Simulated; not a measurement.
# InAu2Mg, PBE: a self-consistent calculation at fixed positions

Program: an electronic-structure code (development build), plane waves with its own PAW datasets. The cell is a known structure type with other elements put in, then strained and with its atoms displaced. It was generated, and needn't be a real material.

## Input

Lengths are in Å, energies in eV and positions fractional. Keys for the starting density, mixing and convergence are left out.

```yaml
crystal:
  lattice:
    - [0.009136, 3.135736, 3.25016]
    - [3.383808, -0.068872, 3.328169]
    - [3.247328, 3.077265, 0.067607]
  atoms:
    - { symbol: In, position: [0.533554, 0.503975, 0.501006] }
    - { symbol: Au, position: [0.179355, 0.269677, 0.286864] }
    - { symbol: Au, position: [0.67945, 0.790741, 0.780021] }
    - { symbol: Mg, position: [0.001689, 0.964421, 0.01429] }
kpoints:
  mp_grid: { grid: [5, 5, 5], shift: [0.0, 0.5, 0.5] }
magnetization:
  spin_polarized: false
scf:
  occupations: { method: fermi_dirac }
  lower_state_search: "off"
hamiltonian:
  pseudopotentials: { kind: paw }
  xc: pbe
basis:
  ecutwfc: 420
```

## Result

- Free energy: -33820.5542 eV per cell, -8455.1385 eV per atom (its zero depends on the PAW datasets)
- Energy extrapolated to zero smearing: -33820.5361 eV per cell
- Valence electrons: 61
- k-points at the start of the run: 63
- Spin: not polarised

Electrons near each atom are the smooth valence density's integral over a sphere (radii in Å: In 1.40, Au 1.40, Mg 1.40). The spheres may overlap, only waves up to 11 Å⁻¹ are summed, and the values aren't ionic charges.

| Atom | Electrons |
|---|---|
| In 1 | 11.83 |
| Au 2 | 18.08 |
| Au 3 | 18.05 |
| Mg 4 | 9.26 |

Long-wave Fourier components of the smooth valence density, as its integral over the cell times exp(-iG·r), in electrons:

| h k l | d, Å | Re | Im |
|---|---|---|---|
| 0 1 0 | 3.840 | 0.39 | 1.63 |
| 1 1 1 | 3.732 | -2.18 | 3.03 |
| 1 0 0 | 3.724 | -0.92 | 1.75 |
| 0 0 1 | 3.634 | -1.68 | -0.50 |
| 0 1 1 | 3.307 | -7.82 | 10.7 |
| 1 1 0 | 3.253 | -9.16 | -6.65 |
| 1 0 1 | 3.139 | -8.83 | -8.10 |
| 1 2 1 | 2.372 | 29.4 | -2.03 |
| 1 -1 0 | 2.323 | 25.9 | 7.91 |
| 1 0 -1 | 2.269 | 25.1 | 9.73 |
| 0 1 -1 | 2.261 | 28.3 | 2.14 |
| 2 1 1 | 2.257 | 26.0 | 6.18 |
| 1 1 2 | 2.233 | 27.8 | -3.91 |
| 0 2 1 | 2.029 | -0.71 | 3.21 |

This state isn't known to be the ground state.
